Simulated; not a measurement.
# ThN, r2SCAN: a self-consistent calculation at fixed positions

Program: an electronic-structure code (development build), plane waves with its own PAW datasets. The cell is a known structure type with other elements put in, at an estimated volume. It was generated, and needn't be a real material.

## Input

Lengths are in Å, energies in eV and positions fractional. Keys for the starting density, mixing and convergence are left out.

```yaml
crystal:
  lattice:
    - [0.0, 2.565091, 2.565091]
    - [2.565091, 0.0, 2.565091]
    - [2.565091, 2.565091, 0.0]
  atoms:
    - { symbol: Th, position: [0.0, 0.0, 0.0] }
    - { symbol: "N", position: [0.5, 0.5, 0.5] }
kpoints:
  mp_grid: { grid: [6, 6, 6], shift: [0.0, 0.0, 0.0] }
magnetization:
  spin_polarized: false
scf:
  occupations: { method: fermi_dirac }
  lower_state_search: "off"
hamiltonian:
  pseudopotentials: { kind: paw }
  xc: r2scan
basis:
  ecutwfc: 500
```

## Result

- Free energy: -13632.8730 eV per cell, -6816.4365 eV per atom (its zero depends on the PAW datasets)
- Energy extrapolated to zero smearing: -13632.8660 eV per cell
- Valence electrons: 17
- k-points at the start of the run: 16
- Spin: not polarised

Electrons near each atom are the smooth valence density's integral over a sphere (radii in Å: Th 1.40, N 1.02). The spheres may overlap, only waves up to 11 Å⁻¹ are summed, and the values aren't ionic charges.

| Atom | Electrons |
|---|---|
| Th 1 | 8.67 |
| N 2 | 4.91 |

Long-wave Fourier components of the smooth valence density, as its integral over the cell times exp(-iG·r), in electrons:

| h k l | d, Å | Re | Im |
|---|---|---|---|
| 0 1 0 | 2.962 | 0.27 | 0.00 |
| 1 0 0 | 2.962 | 0.27 | 0.00 |
| 1 1 1 | 2.962 | 0.27 | 0.00 |
| 0 0 1 | 2.962 | 0.27 | 0.00 |
| 0 1 1 | 2.565 | 5.68 | 0.00 |
| 1 0 1 | 2.565 | 5.68 | 0.00 |
| 1 1 0 | 2.565 | 5.68 | 0.00 |
| 1 2 1 | 1.814 | 2.18 | 0.00 |
| 2 1 1 | 1.814 | 2.18 | 0.00 |
| 0 1 -1 | 1.814 | 2.18 | 0.00 |
| 1 0 -1 | 1.814 | 2.18 | 0.00 |
| 1 1 2 | 1.814 | 2.18 | 0.00 |
| 1 -1 0 | 1.814 | 2.18 | 0.00 |
| 0 1 2 | 1.547 | -1.17 | 0.00 |

This state isn't known to be the ground state.
